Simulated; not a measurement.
# Cl6Ba2Ti, PBE: a self-consistent calculation at fixed positions

Program: an electronic-structure code (development build), plane waves with its own PAW datasets. The cell is a slab in vacuum. It was generated, and needn't be a real material.

## Input

Lengths are in Å, energies in eV and positions fractional. Keys for the starting density, mixing and convergence are left out.

```yaml
crystal:
  lattice:
    - [9.685325, 0.0, 0.0]
    - [-0.381006, -7.038427, 0.0]
    - [0.0, 0.0, 18.87377396]
  atoms:
    - { symbol: Cl, position: [0.895215, 0.120086, 0.45127693] }
    - { symbol: Cl, position: [0.39341, 0.5986, 0.46016211] }
    - { symbol: Cl, position: [0.385608, 0.151887, 0.45471002] }
    - { symbol: Cl, position: [0.885332, 0.651871, 0.45036038] }
    - { symbol: Cl, position: [0.629516, 0.396159, 0.54963962] }
    - { symbol: Cl, position: [0.157638, 0.388127, 0.54378693] }
    - { symbol: Ba, position: [0.657396, 0.89374, 0.54429551] }
    - { symbol: Ba, position: [0.146309, 0.879111, 0.53852502] }
    - { symbol: Ti, position: [0.414676, 0.381457, 0.54418815] }
kpoints:
  mp_grid: { grid: [2, 3, 1], shift: [0.5, 0.5, 0.0] }
magnetization:
  spin_polarized: false
scf:
  occupations: { method: fermi_dirac }
  lower_state_search: "off"
hamiltonian:
  pseudopotentials: { kind: paw }
  xc: pbe
efield:
  axis: 3
  dipole_correction: true
basis:
  ecutwfc: 420
```

## Result

- Free energy: -20888.0022 eV per cell, -2320.8891 eV per atom (its zero depends on the PAW datasets)
- Energy extrapolated to zero smearing: -20887.8355 eV per cell
- Valence electrons: 74
- k-points at the start of the run: 3
- Spin: not polarised

Electrons near each atom are the smooth valence density's integral over a sphere (radii in Å: Cl 1.28, Ba 1.40, Ti 1.40). The spheres may overlap, only waves up to 11 Å⁻¹ are summed, and the values aren't ionic charges.

| Atom | Electrons |
|---|---|
| Cl 1 | 6.12 |
| Cl 2 | 6.25 |
| Cl 3 | 6.21 |
| Cl 4 | 6.12 |
| Cl 5 | 6.33 |
| Cl 6 | 6.19 |
| Ba 7 | 7.25 |
| Ba 8 | 7.25 |
| Ti 9 | 11.24 |

Long-wave Fourier components of the smooth valence density, as its integral over the cell times exp(-iG·r), in electrons:

| h k l | d, Å | Re | Im |
|---|---|---|---|
| 0 0 1 | 18.874 | -69.6 | 4.00 |
| 1 0 0 | 9.671 | -9.74 | -6.06 |
| 0 0 2 | 9.437 | 57.4 | -6.99 |
| 1 0 1 | 8.607 | 11.0 | 2.20 |
| 1 0 -1 | 8.607 | 7.36 | 9.60 |
| 0 1 0 | 7.038 | -6.68 | -5.86 |
| 1 0 2 | 6.754 | -11.0 | 1.03 |
| 1 0 -2 | 6.754 | -4.46 | -12.0 |
| 0 1 1 | 6.595 | 7.89 | 3.39 |
| 0 1 -1 | 6.595 | 4.83 | 7.63 |
| 0 0 3 | 6.291 | -40.9 | 8.65 |
| 1 -1 0 | 5.843 | 14.8 | -2.19 |
| 0 1 2 | 5.642 | -8.29 | -0.60 |
| 0 1 -2 | 5.642 | -2.55 | -8.47 |

This state isn't known to be the ground state.
